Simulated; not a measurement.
# P2Au6Se6, a composed functional: a self-consistent calculation at fixed positions

Program: an electronic-structure code (development build), plane waves with its own PAW datasets. The cell is a known structure type with other elements put in, at an estimated volume, with no exact symmetry. It was generated, and needn't be a real material.

## Input

Lengths are in Å, energies in eV and positions fractional. Keys for the starting density, mixing and convergence are left out.

```yaml
crystal:
  lattice:
    - [5.81333507, 3.31078366, 2.87800777]
    - [-5.62732411, 3.07732111, 2.77889603]
    - [-0.10917976, -6.50102559, 2.95460171]
  atoms:
    - { symbol: P, position: [0.979355, 0.96488, 0.967542] }
    - { symbol: P, position: [0.481024, 0.499484, 0.462487] }
    - { symbol: Au, position: [0.477963, 0.272351, 0.959081] }
    - { symbol: Au, position: [0.922527, 0.447813, 0.286976] }
    - { symbol: Au, position: [0.260894, 0.916561, 0.461196] }
    - { symbol: Au, position: [0.429452, 0.778991, 0.992261] }
    - { symbol: Au, position: [0.797161, 0.963555, 0.445332] }
    - { symbol: Au, position: [0.979726, 0.410724, 0.7748] }
    - { symbol: Se, position: [0.572084, 0.264293, 0.290602] }
    - { symbol: Se, position: [0.262757, 0.618185, 0.274565] }
    - { symbol: Se, position: [0.239001, 0.283013, 0.594697] }
    - { symbol: Se, position: [0.736653, 0.733165, 0.078645] }
    - { symbol: Se, position: [0.784706, 0.1332, 0.783753] }
    - { symbol: Se, position: [0.081091, 0.731317, 0.740439] }
kpoints:
  mp_grid: { grid: [3, 3, 3], shift: [0.0, 0.0, 0.5] }
magnetization:
  spin_polarized: false
scf:
  occupations: { method: fermi_dirac }
  lower_state_search: "off"
hamiltonian:
  pseudopotentials: { kind: paw }
  xc: { exchange: r2scan, correlation: pbe }
basis:
  ecutwfc: 500
```

## Result

- Free energy: -113350.1091 eV per cell, -8096.4364 eV per atom (its zero depends on the PAW datasets)
- Energy extrapolated to zero smearing: -113350.1081 eV per cell
- Valence electrons: 220
- k-points at the start of the run: 14
- Spin: not polarised

Electrons near each atom are the smooth valence density's integral over a sphere (radii in Å: P 1.39, Au 1.40, Se 1.40). The spheres may overlap, only waves up to 11 Å⁻¹ are summed, and the values aren't ionic charges.

| Atom | Electrons |
|---|---|
| P 1 | 4.27 |
| P 2 | 4.57 |
| Au 3 | 17.85 |
| Au 4 | 17.84 |
| Au 5 | 17.98 |
| Au 6 | 17.92 |
| Au 7 | 17.80 |
| Au 8 | 18.42 |
| Se 9 | 15.38 |
| Se 10 | 15.50 |
| Se 11 | 15.00 |
| Se 12 | 15.18 |
| Se 13 | 15.68 |
| Se 14 | 15.31 |

Long-wave Fourier components of the smooth valence density, as its integral over the cell times exp(-iG·r), in electrons:

| h k l | d, Å | Re | Im |
|---|---|---|---|
| 1 0 0 | 6.540 | 4.85 | -1.21 |
| 0 0 1 | 6.521 | -3.29 | -3.01 |
| 0 1 0 | 6.340 | -7.02 | -2.14 |
| 1 0 -1 | 5.726 | -33.8 | -7.82 |
| 1 -1 0 | 5.716 | -32.3 | 4.06 |
| 0 1 -1 | 5.525 | -30.6 | 0.53 |
| 1 -1 -1 | 4.329 | 7.50 | 0.91 |
| 1 -1 1 | 4.269 | -7.55 | -0.63 |
| 1 1 -1 | 4.174 | -1.06 | -2.24 |
| 1 0 1 | 3.975 | -17.4 | 40.9 |
| 0 1 1 | 3.952 | 0.68 | 21.3 |
| 1 1 0 | 3.895 | 1.68 | 19.8 |
| 2 -1 0 | 3.469 | -35.9 | 24.5 |
| 2 0 -1 | 3.445 | 33.4 | -8.41 |

This state isn't known to be the ground state.
